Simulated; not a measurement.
# ErF5, a composed functional: a self-consistent calculation at fixed positions

Program: an electronic-structure code (development build), plane waves with its own PAW datasets. The system is an isolated atom, molecule or cluster in a periodic box.

## Input

Lengths are in Å, energies in eV and positions fractional. Keys for the starting density, mixing and convergence are left out.

```yaml
crystal:
  lattice:
    - [13.868098, 0.0, 0.0]
    - [0.0, 13.868098, 0.0]
    - [0.0, 0.0, 13.868098]
  atoms:
    - { symbol: Er, position: [0.5, 0.5, 0.5], spin: 3 }
    - { symbol: F, position: [0.675373502, 0.5, 0.5] }
    - { symbol: F, position: [0.412313249, 0.651877908, 0.5] }
    - { symbol: F, position: [0.412313249, 0.348122092, 0.5] }
    - { symbol: F, position: [0.5, 0.5, 0.675373502] }
    - { symbol: F, position: [0.5, 0.5, 0.324626498] }
kpoints:
  mp_grid: { grid: [1, 1, 1], shift: [0, 0, 0] }
magnetization:
  spin_polarized: true
scf:
  occupations: { method: fermi_dirac }
hamiltonian:
  pseudopotentials: { kind: paw }
  xc: { preset: r2scan0, exx: 0.255 }
total_charge: 1
basis:
  ecutwfc: 500
```

## Result

- Free energy: -16126.7117 eV per cell, -2687.7853 eV per atom (its zero depends on the PAW datasets)
- Energy extrapolated to zero smearing: -16126.7048 eV per cell
- Valence electrons: 56
- k-points at the start of the run: 1
- Spin: collinear
- Total spin moment of the cell: about 0.0 μB

Electrons near each atom are the smooth valence density's integral over a sphere (radii in Å: Er 1.40, F 0.96). The spheres may overlap, only waves up to 11 Å⁻¹ are summed, and the values aren't ionic charges. The spin moments are the program's own, from other spheres that don't overlap.

| Atom | Electrons | Spin moment, μB |
|---|---|---|
| Er 1 | 19.31 | 3.04 |
| F 2 | 6.47 | -0.53 |
| F 3 | 6.47 | -0.53 |
| F 4 | 6.47 | -0.53 |
| F 5 | 6.37 | -0.76 |
| F 6 | 6.37 | -0.76 |

Long-wave Fourier components of the smooth valence density, as its integral over the cell times exp(-iG·r), in electrons:

| h k l | d, Å | Re | Im |
|---|---|---|---|
| 0 0 1 | 13.868 | -47.5 | 0.00 |
| 0 1 0 | 13.868 | -49.2 | 0.00 |
| 1 0 0 | 13.868 | -49.1 | -1.10 |
| 0 1 1 | 9.806 | 40.9 | 0.00 |
| 0 1 -1 | 9.806 | 40.9 | 0.00 |
| 1 0 1 | 9.806 | 40.9 | 1.08 |
| 1 0 -1 | 9.806 | 40.9 | 1.08 |
| 1 1 0 | 9.806 | 43.4 | -2.00 |
| 1 -1 0 | 9.806 | 43.4 | -2.00 |
| 1 1 1 | 8.007 | -35.3 | 1.97 |
| 1 1 -1 | 8.007 | -35.3 | 1.97 |
| 1 -1 1 | 8.007 | -35.3 | 1.97 |
| 1 -1 -1 | 8.007 | -35.3 | 1.97 |
| 0 0 2 | 6.934 | 31.5 | 0.00 |

This state isn't known to be the ground state.
